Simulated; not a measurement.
# Ni2SmP2, PBE: a self-consistent calculation at fixed positions

Program: an electronic-structure code (development build), plane waves with its own PAW datasets. The cell is strained, with displaced atoms. It was generated, and needn't be a real material.

## Input

Lengths are in Å, energies in eV and positions fractional. Keys for the starting density, mixing and convergence are left out.

```yaml
crystal:
  lattice:
    - [0.028601, 3.854728, -0.015452]
    - [3.917057, 0.028601, 0.043404]
    - [1.920758, 1.960201, -4.524581]
  atoms:
    - { symbol: Ni, position: [0.759242, 0.248808, 0.573455] }
    - { symbol: Ni, position: [0.278889, 0.773137, 0.502612] }
    - { symbol: Sm, position: [0.034819, 0.994986, 0.037608] }
    - { symbol: P, position: [0.410955, 0.386996, 0.177245] }
    - { symbol: P, position: [0.608439, 0.658619, 0.770988] }
kpoints:
  mp_grid: { grid: [5, 5, 4], shift: [0.5, 0.0, 0.0] }
magnetization:
  spin_polarized: true
scf:
  occupations: { method: fermi_dirac }
hamiltonian:
  pseudopotentials: { kind: paw }
  xc: pbe
basis:
  ecutwfc: 420
```

## Result

- Free energy: -21437.6977 eV per cell, -4287.5395 eV per atom (its zero depends on the PAW datasets)
- Energy extrapolated to zero smearing: -21437.5682 eV per cell
- Valence electrons: 62
- k-points at the start of the run: 51
- Spin: collinear
- Total spin moment of the cell: about 5.4 μB

Electrons near each atom are the smooth valence density's integral over a sphere (radii in Å: Ni 1.38, Sm 1.40, P 1.39). The spheres may overlap, only waves up to 11 Å⁻¹ are summed, and the values aren't ionic charges. The spin moments are the program's own, from other spheres that don't overlap.

| Atom | Electrons | Spin moment, μB |
|---|---|---|
| Ni 1 | 18.08 | -0.05 |
| Ni 2 | 18.02 | -0.05 |
| Sm 3 | 14.06 | 5.27 |
| P 4 | 5.40 | -0.02 |
| P 5 | 5.82 | -0.01 |

Long-wave Fourier components of the smooth valence density, as the integral over the cell of the density times exp(-iG·r), in electrons:

| h k l | d, Å | Re | Im |
|---|---|---|---|
| 0 0 1 | 4.538 | -16.5 | 4.82 |
| 0 1 0 | 3.626 | 9.30 | 0.61 |
| 0 1 1 | 3.566 | 9.58 | -3.45 |
| 1 0 1 | 3.558 | 0.85 | -3.22 |
| 1 0 0 | 3.537 | 4.10 | -1.78 |
| 1 1 1 | 2.768 | -13.5 | 7.44 |
| 1 -1 0 | 2.727 | -15.5 | -0.40 |
| 0 1 -1 | 2.421 | 0.49 | 0.27 |
| 1 0 2 | 2.389 | 13.1 | -9.18 |
| 1 1 0 | 2.373 | 29.9 | -5.71 |
| 1 0 -1 | 2.370 | 13.8 | 0.80 |
| 0 1 2 | 2.368 | -1.25 | 1.70 |
| 1 -1 1 | 2.360 | 28.1 | -9.67 |
| 1 1 2 | 2.352 | 23.8 | -17.9 |

This state isn't known to be the ground state. An open f shell has many self-consistent states, and a run often ends in a higher one.
